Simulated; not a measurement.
# Pt2LaGe2, PBE: a self-consistent calculation at fixed positions

Program: an electronic-structure code (development build), plane waves with its own PAW datasets. The cell is a known structure type with other elements put in, at an estimated volume. It was generated, and needn't be a real material.

## Input

Lengths are in Å, energies in eV and positions fractional. Keys for the starting density, mixing and convergence are left out.

```yaml
crystal:
  lattice:
    - [0.0, 4.297828, 0.0]
    - [4.297828, 0.0, 0.0]
    - [2.148914, 2.148914, -5.077275]
  atoms:
    - { symbol: Pt, position: [0.75, 0.25, 0.5] }
    - { symbol: Pt, position: [0.25, 0.75, 0.5] }
    - { symbol: La, position: [0.0, 0.0, 0.0] }
    - { symbol: Ge, position: [0.375, 0.375, 0.25] }
    - { symbol: Ge, position: [0.625, 0.625, 0.75] }
kpoints:
  mp_grid: { grid: [5, 5, 4], shift: [0.5, 0.5, 0.5] }
magnetization:
  spin_polarized: false
scf:
  occupations: { method: gaussian, width: 0.0483 }
  lower_state_search: "off"
hamiltonian:
  pseudopotentials: { kind: paw }
  xc: pbe
basis:
  ecutwfc: 420
```

## Result

- Free energy: -39890.2251 eV per cell, -7978.0450 eV per atom (its zero depends on the PAW datasets)
- Energy extrapolated to zero smearing: -39890.2234 eV per cell
- Valence electrons: 75
- k-points at the start of the run: 30
- Spin: not polarised

Electrons near each atom are the smooth valence density's integral over a sphere (radii in Å: Pt 1.40, La 1.40, Ge 1.40). The spheres may overlap, only waves up to 11 Å⁻¹ are summed, and the values aren't ionic charges.

| Atom | Electrons |
|---|---|
| Pt 1 | 17.21 |
| Pt 2 | 17.21 |
| La 3 | 8.24 |
| Ge 4 | 13.38 |
| Ge 5 | 13.38 |

Long-wave Fourier components of the smooth valence density, as its integral over the cell times exp(-iG·r), in electrons:

| h k l | d, Å | Re | Im |
|---|---|---|---|
| 0 0 1 | 5.077 | -22.5 | 0.00 |
| 0 1 0 | 3.958 | -9.75 | 0.00 |
| 0 1 1 | 3.958 | -9.75 | 0.00 |
| 1 0 0 | 3.958 | -9.75 | 0.00 |
| 1 0 1 | 3.958 | -9.75 | 0.00 |
| 1 1 1 | 3.039 | 1.45 | 0.00 |
| 1 -1 0 | 3.039 | 1.45 | 0.00 |
| 0 1 2 | 2.659 | 15.8 | 0.00 |
| 0 1 -1 | 2.659 | 15.8 | 0.00 |
| 1 0 2 | 2.659 | 15.8 | 0.00 |
| 1 0 -1 | 2.659 | 15.8 | 0.00 |
| 1 1 0 | 2.608 | 21.8 | 0.00 |
| 1 1 2 | 2.608 | 21.8 | 0.00 |
| 1 -1 1 | 2.608 | 21.8 | 0.00 |

This state isn't known to be the ground state.
